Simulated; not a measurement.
# Ho2Rh4, a composed functional: a self-consistent calculation at fixed positions

Program: an electronic-structure code (development build), plane waves with its own PAW datasets. The cell is a known structure type with other elements put in, at an estimated volume. It was generated, and needn't be a real material.

## Input

Lengths are in Å, energies in eV and positions fractional. Keys for the starting density, mixing and convergence are left out.

```yaml
crystal:
  lattice:
    - [0.0, 3.681308, 3.681308]
    - [3.681308, 0.0, 3.681308]
    - [3.681308, 3.681308, 0.0]
  atoms:
    - { symbol: Ho, position: [0.0, 0.0, 0.0] }
    - { symbol: Ho, position: [0.25, 0.25, 0.25] }
    - { symbol: Rh, position: [0.625, 0.625, 0.625] }
    - { symbol: Rh, position: [0.125, 0.625, 0.625] }
    - { symbol: Rh, position: [0.625, 0.625, 0.125] }
    - { symbol: Rh, position: [0.625, 0.125, 0.625] }
kpoints:
  mp_grid: { grid: [4, 4, 4], shift: [0.0, 0.0, 0.0] }
magnetization:
  spin_polarized: false
scf:
  occupations: { method: fermi_dirac }
  lower_state_search: standard
hamiltonian:
  pseudopotentials: { kind: paw }
  xc: { exchange: r2scan, correlation: pbe }
basis:
  ecutwfc: 500
```

## Result

- Free energy: -48314.8982 eV per cell, -8052.4830 eV per atom (its zero depends on the PAW datasets)
- Energy extrapolated to zero smearing: -48314.4874 eV per cell
- Valence electrons: 110
- k-points at the start of the run: 36 (the crystal's symmetry wasn't imposed)
- Spin: not polarised

Electrons near each atom are the smooth valence density's integral over a sphere (radii in Å: Ho 1.40, Rh 1.40). The spheres may overlap, only waves up to 11 Å⁻¹ are summed, and the values aren't ionic charges.

| Atom | Electrons |
|---|---|
| Ho 1 | 19.04 |
| Ho 2 | 19.04 |
| Rh 3 | 16.56 |
| Rh 4 | 16.56 |
| Rh 5 | 16.56 |
| Rh 6 | 16.56 |

Long-wave Fourier components of the smooth valence density, as its integral over the cell times exp(-iG·r), in electrons:

| h k l | d, Å | Re | Im |
|---|---|---|---|
| 0 1 0 | 4.251 | -2.55 | 2.55 |
| 1 0 0 | 4.251 | -2.54 | 2.54 |
| 0 0 1 | 4.251 | -2.54 | 2.54 |
| 1 1 1 | 4.251 | -2.54 | -2.54 |
| 1 -1 0 | 2.603 | 24.1 | 0.00 |
| 0 1 -1 | 2.603 | 24.1 | 0.00 |
| 1 0 -1 | 2.603 | 24.1 | 0.00 |
| 1 2 1 | 2.603 | 24.1 | 0.00 |
| 2 1 1 | 2.603 | 24.1 | 0.00 |
| 1 1 2 | 2.603 | 24.1 | 0.00 |
| 0 2 1 | 2.220 | 21.5 | 21.5 |
| 1 1 -1 | 2.220 | 21.5 | -21.5 |
| 1 2 0 | 2.220 | 21.5 | 21.5 |
| 1 -1 1 | 2.220 | 21.5 | -21.5 |

This state isn't known to be the ground state.
